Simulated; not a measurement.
# Ru4Th2, PBE: a self-consistent calculation at fixed positions

Program: an electronic-structure code (development build), plane waves with its own PAW datasets. The cell is strained, with displaced atoms. It was generated, and needn't be a real material.

## Input

Lengths are in Å, energies in eV and positions fractional. Keys for the starting density, mixing and convergence are left out.

```yaml
crystal:
  lattice:
    - [0.030002, 3.914868, 3.894894]
    - [3.96351, -0.034556, 3.959452]
    - [3.892754, 3.908671, 0.036199]
  atoms:
    - { symbol: Ru, position: [0.623471, 0.637351, 0.629309] }
    - { symbol: Ru, position: [0.062867, 0.641849, 0.62416] }
    - { symbol: Ru, position: [0.651309, 0.613152, 0.133094] }
    - { symbol: Ru, position: [0.660807, 0.138674, 0.591569] }
    - { symbol: Th, position: [0.033482, 0.003655, 0.967904] }
    - { symbol: Th, position: [0.233354, 0.244591, 0.272839] }
kpoints:
  mp_grid: { grid: [4, 4, 4], shift: [0.0, 0.0, 0.5] }
magnetization:
  spin_polarized: false
scf:
  occupations: { method: fermi_dirac }
  lower_state_search: "off"
hamiltonian:
  pseudopotentials: { kind: paw }
  xc: pbe
basis:
  ecutwfc: 420
```

## Result

- Free energy: -49983.1416 eV per cell, -8330.5236 eV per atom (its zero depends on the PAW datasets)
- Energy extrapolated to zero smearing: -49983.0314 eV per cell
- Valence electrons: 88
- k-points at the start of the run: 32
- Spin: not polarised

Electrons near each atom are the smooth valence density's integral over a sphere (radii in Å: Ru 1.40, Th 1.40). The spheres may overlap, only waves up to 11 Å⁻¹ are summed, and the values aren't ionic charges.

| Atom | Electrons |
|---|---|
| Ru 1 | 15.21 |
| Ru 2 | 15.27 |
| Ru 3 | 15.16 |
| Ru 4 | 15.20 |
| Th 5 | 8.65 |
| Th 6 | 8.66 |

Long-wave Fourier components of the smooth valence density, as its integral over the cell times exp(-iG·r), in electrons:

| h k l | d, Å | Re | Im |
|---|---|---|---|
| 0 1 0 | 4.588 | -10.4 | 10.9 |
| 1 1 1 | 4.535 | -9.14 | -11.9 |
| 1 0 0 | 4.488 | -3.86 | 16.6 |
| 0 0 1 | 4.479 | -14.0 | 10.1 |
| 1 0 1 | 3.929 | -2.39 | -1.01 |
| 0 1 1 | 3.912 | -4.23 | 1.79 |
| 1 1 0 | 3.908 | -1.65 | -3.21 |
| 1 2 1 | 2.801 | 6.53 | 4.25 |
| 1 -1 0 | 2.787 | 7.18 | -4.76 |
| 0 1 -1 | 2.780 | 6.53 | -0.08 |
| 2 1 1 | 2.761 | 7.24 | -10.9 |
| 1 1 2 | 2.758 | 5.86 | 6.45 |
| 1 0 -1 | 2.730 | 5.52 | -6.16 |
| 0 2 1 | 2.385 | 15.1 | 10.5 |

This state isn't known to be the ground state.
